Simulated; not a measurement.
# Cr4Se8Mg2S, a composed functional: a self-consistent calculation at fixed positions

Program: an electronic-structure code (development build), plane waves with its own PAW datasets. The cell is a crystal's, with a point defect. It was generated, and needn't be a real material.

## Input

Lengths are in Å, energies in eV and positions fractional. Keys for the starting density, mixing and convergence are left out.

```yaml
crystal:
  lattice:
    - [-0.034098, 5.484028, 5.484802]
    - [5.431602, -0.063315, 5.514019]
    - [5.388021, 5.469663, -0.019733]
  atoms:
    - { symbol: Cr, position: [0.616964, 0.615516, 0.634266] }
    - { symbol: Cr, position: [0.130138, 0.62535, 0.607241] }
    - { symbol: Cr, position: [0.613367, 0.630271, 0.136552] }
    - { symbol: Cr, position: [0.647595, 0.132455, 0.622901] }
    - { symbol: Se, position: [0.387953, 0.374386, 0.38807] }
    - { symbol: Se, position: [0.412289, 0.87024, 0.839073] }
    - { symbol: Se, position: [0.389205, 0.374854, 0.844933] }
    - { symbol: Se, position: [0.858266, 0.413633, 0.876467] }
    - { symbol: Se, position: [0.831984, 0.395568, 0.377482] }
    - { symbol: Se, position: [0.865058, 0.879168, 0.832952] }
    - { symbol: Se, position: [0.37945, 0.8445, 0.415222] }
    - { symbol: Se, position: [0.849245, 0.855349, 0.424741] }
    - { symbol: Mg, position: [0.023246, 0.990959, 0.993789] }
    - { symbol: Mg, position: [0.271679, 0.236499, 0.251954] }
    - { symbol: S, position: [0.128575, 0.581127, 0.017734] }
kpoints:
  mp_grid: { grid: [3, 3, 3], shift: [0.0, 0.5, 0.0] }
magnetization:
  spin_polarized: false
scf:
  occupations: { method: methfessel_paxton, width: 0.1527 }
  lower_state_search: "off"
hamiltonian:
  pseudopotentials: { kind: paw }
  xc: { exchange: { rpbe: 0.33, slater: 0.67 }, correlation: lda }
basis:
  ecutwfc: 420
```

## Result

- Free energy: -61527.7645 eV per cell, -4101.8510 eV per atom (its zero depends on the PAW datasets)
- Energy extrapolated to zero smearing: -61527.7513 eV per cell
- Valence electrons: 210
- k-points at the start of the run: 14
- Spin: not polarised

Electrons near each atom are the smooth valence density's integral over a sphere (radii in Å: Cr 1.40, Se 1.40, Mg 1.40, S 1.32). The spheres may overlap, only waves up to 11 Å⁻¹ are summed, and the values aren't ionic charges.

| Atom | Electrons |
|---|---|
| Cr 1 | 13.22 |
| Cr 2 | 13.13 |
| Cr 3 | 13.02 |
| Cr 4 | 13.27 |
| Se 5 | 15.06 |
| Se 6 | 15.07 |
| Se 7 | 15.32 |
| Se 8 | 15.02 |
| Se 9 | 15.08 |
| Se 10 | 15.13 |
| Se 11 | 15.09 |
| Se 12 | 15.02 |
| Mg 13 | 8.93 |
| Mg 14 | 9.15 |
| S 15 | 5.47 |

Long-wave Fourier components of the smooth valence density, as its integral over the cell times exp(-iG·r), in electrons:

| h k l | d, Å | Re | Im |
|---|---|---|---|
| 0 1 0 | 6.381 | -20.0 | 18.4 |
| 1 0 0 | 6.337 | -17.5 | 14.1 |
| 0 0 1 | 6.314 | -18.7 | 20.9 |
| 1 1 1 | 6.284 | -17.5 | -10.7 |
| 1 1 0 | 5.509 | 0.67 | 4.05 |
| 1 0 1 | 5.508 | 3.23 | -4.12 |
| 0 1 1 | 5.426 | -8.88 | 2.96 |
| 0 1 -1 | 3.913 | 14.1 | -9.36 |
| 1 -1 0 | 3.893 | 13.8 | -3.55 |
| 2 1 1 | 3.878 | 19.2 | -8.67 |
| 1 2 1 | 3.869 | 15.8 | 3.19 |
| 1 0 -1 | 3.863 | 21.3 | -3.81 |
| 1 1 2 | 3.838 | 17.4 | -0.37 |
| 1 -1 1 | 3.339 | 12.2 | -17.5 |

This state isn't known to be the ground state.
